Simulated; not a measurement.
# C2H4I2, B3LYP: a self-consistent calculation at fixed positions

Program: an electronic-structure code (development build), plane waves with its own PAW datasets. The system is an isolated atom, molecule or cluster in a periodic box.

## Input

Lengths are in Å, energies in eV and positions fractional. Keys for the starting density, mixing and convergence are left out.

```yaml
crystal:
  lattice:
    - [12.478152, 0.0, 0.0]
    - [0.0, 11.703074, 0.0]
    - [0.0, 0.0, 12.305084]
  atoms:
    - { symbol: C, position: [0.421927548, 0.521043932, 0.539655976] }
    - { symbol: C, position: [0.535005364, 0.546217756, 0.550580751] }
    - { symbol: H, position: [0.401508754, 0.441566708, 0.579008105] }
    - { symbol: H, position: [0.369084462, 0.587721097, 0.577165932] }
    - { symbol: I, position: [0.370472472, 0.510312278, 0.37427554] }
    - { symbol: H, position: [0.557955687, 0.606471585, 0.482827363] }
    - { symbol: I, position: [0.630915538, 0.393528415, 0.540857615] }
    - { symbol: H, position: [0.542267563, 0.595378534, 0.62572446] }
kpoints:
  mp_grid: { grid: [1, 1, 1], shift: [0, 0, 0] }
magnetization:
  spin_polarized: false
scf:
  occupations: { method: fermi_dirac }
hamiltonian:
  pseudopotentials: { kind: paw }
  xc: b3lyp
basis:
  ecutwfc: 420
```

## Result

- Free energy: -15625.3136 eV per cell, -1953.1642 eV per atom (its zero depends on the PAW datasets)
- Valence electrons: 46
- k-points at the start of the run: 1
- Spin: not polarised

Electrons near each atom are the smooth valence density's integral over a sphere (radii in Å: C 1.06, H 0.66, I 1.40). The spheres may overlap, only waves up to 11 Å⁻¹ are summed, and the values aren't ionic charges.

| Atom | Electrons |
|---|---|
| C 1 | 4.51 |
| C 2 | 4.47 |
| H 3 | 0.90 |
| H 4 | 0.85 |
| I 5 | 15.14 |
| H 6 | 0.84 |
| I 7 | 15.12 |
| H 8 | 0.88 |

Long-wave Fourier components of the smooth valence density, as its integral over the cell times exp(-iG·r), in electrons:

| h k l | d, Å | Re | Im |
|---|---|---|---|
| 1 0 0 | 12.478 | -32.9 | -1.52 |
| 0 0 1 | 12.305 | -38.1 | -3.97 |
| 0 1 0 | 11.703 | -39.9 | -6.27 |
| 1 0 1 | 8.762 | 16.8 | 0.34 |
| 1 0 -1 | 8.762 | 38.0 | -3.50 |
| 1 1 0 | 8.536 | 36.3 | 7.35 |
| 1 -1 0 | 8.536 | 20.8 | 0.41 |
| 0 1 1 | 8.480 | 35.1 | 11.0 |
| 0 1 -1 | 8.480 | 30.3 | 1.39 |
| 1 1 1 | 7.014 | -22.5 | -5.60 |
| 1 1 -1 | 7.014 | -38.8 | -2.92 |
| 1 -1 1 | 7.014 | -5.66 | -1.02 |
| 1 -1 -1 | 7.014 | -27.6 | 6.55 |
| 2 0 0 | 6.239 | 4.81 | 2.07 |

This state isn't known to be the ground state.
